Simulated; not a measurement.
# NBi, r2SCAN: a self-consistent calculation at fixed positions

Program: an electronic-structure code (development build), plane waves with its own PAW datasets. The cell is a known structure type with other elements put in, at an estimated volume. It was generated, and needn't be a real material.

## Input

Lengths are in Å, energies in eV and positions fractional. Keys for the starting density, mixing and convergence are left out.

```yaml
crystal:
  lattice:
    - [0.0, 2.811822, 2.811822]
    - [2.811822, 0.0, 2.811822]
    - [2.811822, 2.811822, 0.0]
  atoms:
    - { symbol: "N", position: [0.0, 0.0, 0.0] }
    - { symbol: Bi, position: [0.5, 0.5, 0.5] }
kpoints:
  mp_grid: { grid: [6, 6, 6], shift: [0.0, 0.0, 0.0] }
magnetization:
  spin_polarized: false
scf:
  occupations: { method: cold, width: 0.0306 }
  lower_state_search: "off"
hamiltonian:
  pseudopotentials: { kind: paw }
  xc: r2scan
basis:
  ecutwfc: 500
```

## Result

- Free energy: -12793.3587 eV per cell, -6396.6793 eV per atom (its zero depends on the PAW datasets)
- Energy extrapolated to zero smearing: -12793.3587 eV per cell
- Valence electrons: 20
- k-points at the start of the run: 16
- Spin: not polarised

Electrons near each atom are the smooth valence density's integral over a sphere (radii in Å: N 1.02, Bi 1.40). The spheres may overlap, only waves up to 11 Å⁻¹ are summed, and the values aren't ionic charges.

| Atom | Electrons |
|---|---|
| N 1 | 4.42 |
| Bi 2 | 12.45 |

Long-wave Fourier components of the smooth valence density, as its integral over the cell times exp(-iG·r), in electrons:

| h k l | d, Å | Re | Im |
|---|---|---|---|
| 0 0 1 | 3.247 | -4.82 | 0.00 |
| 0 1 0 | 3.247 | -4.82 | 0.00 |
| 1 0 0 | 3.247 | -4.82 | 0.00 |
| 1 1 1 | 3.247 | -4.82 | 0.00 |
| 0 1 1 | 2.812 | 10.5 | 0.00 |
| 1 0 1 | 2.812 | 10.5 | 0.00 |
| 1 1 0 | 2.812 | 10.5 | 0.00 |
| 1 2 1 | 1.988 | 6.28 | 0.00 |
| 2 1 1 | 1.988 | 6.28 | 0.00 |
| 0 1 -1 | 1.988 | 6.28 | 0.00 |
| 1 0 -1 | 1.988 | 6.28 | 0.00 |
| 1 1 2 | 1.988 | 6.28 | 0.00 |
| 1 -1 0 | 1.988 | 6.28 | 0.00 |
| 0 1 2 | 1.696 | -1.84 | 0.00 |

This state isn't known to be the ground state.
